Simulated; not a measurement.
# Os, PBE: a self-consistent calculation at fixed positions

Program: an electronic-structure code (development build), plane waves with its own PAW datasets. The cell matches entry 1534943 of the Crystallography Open Database, at 1.005 times its volume per atom.

## Input

Lengths are in Å, energies in eV and positions fractional. Keys for the starting density, mixing and convergence are left out.

```yaml
crystal:
  lattice:
    - [0.0, 1.94834922, 1.94834922]
    - [1.94834922, 0.0, 1.94834922]
    - [1.94834922, 1.94834922, 0.0]
  atoms:
    - { symbol: Os, position: [0.0, 0.0, 0.0] }
kpoints:
  mp_grid: { grid: [8, 8, 8], shift: [0.0, 0.0, 0.0] }
magnetization:
  spin_polarized: false
scf:
  occupations: { method: fermi_dirac }
  lower_state_search: "off"
hamiltonian:
  pseudopotentials: { kind: paw }
  xc: pbe
basis:
  ecutwfc: 420
```

## Result

- Free energy: -11384.4233 eV per cell, -11384.4233 eV per atom (its zero depends on the PAW datasets)
- Energy extrapolated to zero smearing: -11384.4070 eV per cell
- Valence electrons: 16
- k-points at the start of the run: 29
- Spin: not polarised

Electrons near each atom are the smooth valence density's integral over a sphere (radii in Å: Os 1.40). The spheres may overlap, only waves up to 11 Å⁻¹ are summed, and the values aren't ionic charges.

| Atom | Electrons |
|---|---|
| Os 1 | 15.00 |

Long-wave Fourier components of the smooth valence density, as its integral over the cell times exp(-iG·r), in electrons:

| h k l | d, Å | Re | Im |
|---|---|---|---|
| 1 1 1 | 2.250 | 6.19 | 0.00 |
| 0 0 1 | 2.250 | 6.19 | 0.00 |
| 0 1 0 | 2.250 | 6.19 | 0.00 |
| 1 0 0 | 2.250 | 6.19 | 0.00 |
| 0 1 1 | 1.948 | 4.80 | 0.00 |
| 1 0 1 | 1.948 | 4.80 | 0.00 |
| 1 1 0 | 1.948 | 4.80 | 0.00 |
| 1 1 2 | 1.378 | 1.98 | 0.00 |
| 1 2 1 | 1.378 | 1.98 | 0.00 |
| 1 -1 0 | 1.378 | 1.98 | 0.00 |
| 2 1 1 | 1.378 | 1.98 | 0.00 |
| 0 1 -1 | 1.378 | 1.98 | 0.00 |
| 1 0 -1 | 1.378 | 1.98 | 0.00 |
| 0 1 2 | 1.175 | 0.97 | 0.00 |

This state isn't known to be the ground state.
